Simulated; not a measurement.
# O11Cl4Co4Sr8, a composed functional: a self-consistent calculation at fixed positions

Program: an electronic-structure code (development build), plane waves with its own PAW datasets. The cell is a crystal's, with a point defect. It was generated, and needn't be a real material.

## Input

Lengths are in Å, energies in eV and positions fractional. Keys for the starting density, mixing and convergence are left out.

```yaml
crystal:
  lattice:
    - [7.873815, -0.0054, -0.008481]
    - [-0.0027, 3.940344, 0.018294]
    - [-0.015527, 0.066982, 14.38102]
  atoms:
    - { symbol: O, position: [0.125351, 0.679823, 0.232467] }
    - { symbol: O, position: [0.616952, 0.804352, 0.239761] }
    - { symbol: O, position: [0.375301, 0.206486, 0.22876] }
    - { symbol: O, position: [0.868927, 0.277973, 0.21834] }
    - { symbol: O, position: [0.408954, 0.258812, 0.78218] }
    - { symbol: O, position: [0.860627, 0.271955, 0.764822] }
    - { symbol: O, position: [0.117173, 0.72194, 0.765767] }
    - { symbol: Cl, position: [0.126714, 0.241872, 0.422712] }
    - { symbol: Cl, position: [0.586947, 0.211978, 0.422265] }
    - { symbol: Cl, position: [0.37428, 0.733006, 0.591255] }
    - { symbol: Cl, position: [0.876471, 0.732132, 0.57114] }
    - { symbol: Co, position: [0.127067, 0.210454, 0.181417] }
    - { symbol: Co, position: [0.61574, 0.193831, 0.214646] }
    - { symbol: Co, position: [0.375151, 0.757116, 0.798086] }
    - { symbol: Co, position: [0.891104, 0.782785, 0.774437] }
    - { symbol: Sr, position: [0.390874, 0.776303, 0.088083] }
    - { symbol: Sr, position: [0.917839, 0.733992, 0.09021] }
    - { symbol: Sr, position: [0.091895, 0.270925, 0.889054] }
    - { symbol: Sr, position: [0.623251, 0.199506, 0.911894] }
    - { symbol: O, position: [0.119458, 0.240129, 0.080007] }
    - { symbol: O, position: [0.625923, 0.231452, 0.08668] }
    - { symbol: O, position: [0.411258, 0.70059, 0.936637] }
    - { symbol: O, position: [0.86952, 0.697284, 0.90875] }
    - { symbol: Sr, position: [0.387802, 0.642748, 0.342772] }
    - { symbol: Sr, position: [0.862097, 0.755788, 0.334991] }
    - { symbol: Sr, position: [0.136515, 0.232661, 0.658713] }
    - { symbol: Sr, position: [0.611793, 0.185849, 0.668762] }
kpoints:
  mp_grid: { grid: [3, 5, 2], shift: [0.0, 0.5, 0.0] }
magnetization:
  spin_polarized: false
scf:
  occupations: { method: fermi_dirac }
  lower_state_search: "off"
hamiltonian:
  pseudopotentials: { kind: paw }
  xc: { exchange: r2scan, correlation: pbe }
total_charge: 1
basis:
  ecutwfc: 500
```

## Result

- Free energy: -59586.5059 eV per cell, -2206.9076 eV per atom (its zero depends on the PAW datasets)
- Energy extrapolated to zero smearing: -59586.3853 eV per cell
- Valence electrons: 241
- k-points at the start of the run: 16
- Spin: not polarised

Electrons near each atom are the smooth valence density's integral over a sphere (radii in Å: O 0.95, Cl 1.28, Co 1.39, Sr 1.40). The spheres may overlap, only waves up to 11 Å⁻¹ are summed, and the values aren't ionic charges.

| Atom | Electrons |
|---|---|
| O 1 | 5.61 |
| O 2 | 5.91 |
| O 3 | 5.69 |
| O 4 | 5.65 |
| O 5 | 5.72 |
| O 6 | 5.71 |
| O 7 | 5.76 |
| Cl 8 | 6.27 |
| Cl 9 | 6.32 |
| Cl 10 | 6.30 |
| Cl 11 | 6.23 |
| Co 12 | 18.31 |
| Co 13 | 18.15 |
| Co 14 | 16.64 |
| Co 15 | 17.14 |
| Sr 16 | 8.12 |
| Sr 17 | 8.06 |
| Sr 18 | 8.07 |
| Sr 19 | 8.06 |
| O 20 | 6.09 |
| O 21 | 5.65 |
| O 22 | 5.65 |
| O 23 | 5.64 |
| Sr 24 | 8.16 |
| Sr 25 | 8.06 |
| Sr 26 | 8.05 |
| Sr 27 | 8.12 |

Long-wave Fourier components of the smooth valence density, as its integral over the cell times exp(-iG·r), in electrons:

| h k l | d, Å | Re | Im |
|---|---|---|---|
| 0 0 1 | 14.380 | 32.0 | -3.96 |
| 1 0 0 | 7.874 | 1.22 | -4.51 |
| 0 0 2 | 7.190 | -68.8 | -6.05 |
| 1 0 -1 | 6.913 | -1.17 | -9.39 |
| 1 0 1 | 6.900 | 4.95 | 5.40 |
| 1 0 -2 | 5.315 | 0.35 | 6.71 |
| 1 0 2 | 5.304 | -6.33 | -7.10 |
| 0 0 3 | 4.793 | -34.3 | -3.70 |
| 1 0 -3 | 4.098 | 0.86 | 19.5 |
| 1 0 3 | 4.090 | -15.7 | -4.95 |
| 0 1 0 | 3.940 | 8.68 | -5.60 |
| 2 0 0 | 3.937 | 17.5 | 4.42 |
| 0 1 1 | 3.809 | -31.1 | -6.78 |
| 2 0 -1 | 3.799 | 49.5 | -3.68 |

This state isn't known to be the ground state.
